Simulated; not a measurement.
# Pb2V2O6, PBE: a self-consistent calculation at fixed positions

Program: an electronic-structure code (development build), plane waves with its own PAW datasets. The cell is strained, with displaced atoms. It was generated, and needn't be a real material.

## Input

Lengths are in Å, energies in eV and positions fractional. Keys for the starting density, mixing and convergence are left out.

```yaml
crystal:
  lattice:
    - [7.446637, 0.033439, 0.094455]
    - [0.016719, 3.815799, -0.008796]
    - [0.05828, -0.010854, 4.595437]
  atoms:
    - { symbol: Pb, position: [0.997775, 0.998524, 0.99859] }
    - { symbol: Pb, position: [0.511709, 0.025986, 0.01992] }
    - { symbol: V, position: [0.23767, 0.48886, 0.607613] }
    - { symbol: V, position: [0.754767, 0.486321, 0.556783] }
    - { symbol: O, position: [0.259119, 0.496003, 0.221566] }
    - { symbol: O, position: [0.74658, 0.504621, 0.181889] }
    - { symbol: O, position: [0.253164, 0.997264, 0.684173] }
    - { symbol: O, position: [0.741448, 0.998603, 0.687515] }
    - { symbol: O, position: [0.998503, 0.511822, 0.687324] }
    - { symbol: O, position: [0.500797, 0.517548, 0.699243] }
kpoints:
  mp_grid: { grid: [3, 5, 4], shift: [0.0, 0.0, 0.0] }
magnetization:
  spin_polarized: false
scf:
  occupations: { method: fermi_dirac }
  lower_state_search: "off"
hamiltonian:
  pseudopotentials: { kind: paw }
  xc: pbe
basis:
  ecutwfc: 420
```

## Result

- Free energy: -33045.0726 eV per cell, -3304.5073 eV per atom (its zero depends on the PAW datasets)
- Energy extrapolated to zero smearing: -33044.9533 eV per cell
- Valence electrons: 90
- k-points at the start of the run: 31
- Spin: not polarised

Electrons near each atom are the smooth valence density's integral over a sphere (radii in Å: Pb 1.40, V 1.40, O 0.95). The spheres may overlap, only waves up to 11 Å⁻¹ are summed, and the values aren't ionic charges.

| Atom | Electrons |
|---|---|
| Pb 1 | 11.95 |
| Pb 2 | 11.94 |
| V 3 | 13.47 |
| V 4 | 13.28 |
| O 5 | 5.60 |
| O 6 | 5.67 |
| O 7 | 5.71 |
| O 8 | 5.71 |
| O 9 | 5.79 |
| O 10 | 5.68 |

Long-wave Fourier components of the smooth valence density, as its integral over the cell times exp(-iG·r), in electrons:

| h k l | d, Å | Re | Im |
|---|---|---|---|
| 1 0 0 | 7.445 | 0.34 | 1.16 |
| 0 0 1 | 4.594 | -2.10 | 18.5 |
| 1 0 1 | 3.955 | 1.16 | 2.28 |
| 1 0 -1 | 3.866 | -3.23 | -1.12 |
| 0 1 0 | 3.816 | -10.7 | -1.80 |
| 2 0 0 | 3.722 | -10.6 | -1.88 |
| 1 1 0 | 3.408 | -0.79 | 1.80 |
| 1 -1 0 | 3.383 | -0.81 | -0.55 |
| 0 1 -1 | 2.942 | 25.8 | 0.19 |
| 2 0 1 | 2.929 | 27.1 | -0.40 |
| 0 1 1 | 2.928 | 24.9 | -0.80 |
| 2 0 -1 | 2.857 | 24.4 | -0.02 |
| 1 1 1 | 2.747 | -0.24 | 2.20 |
| 1 -1 1 | 2.745 | -0.50 | -0.49 |

This state isn't known to be the ground state.
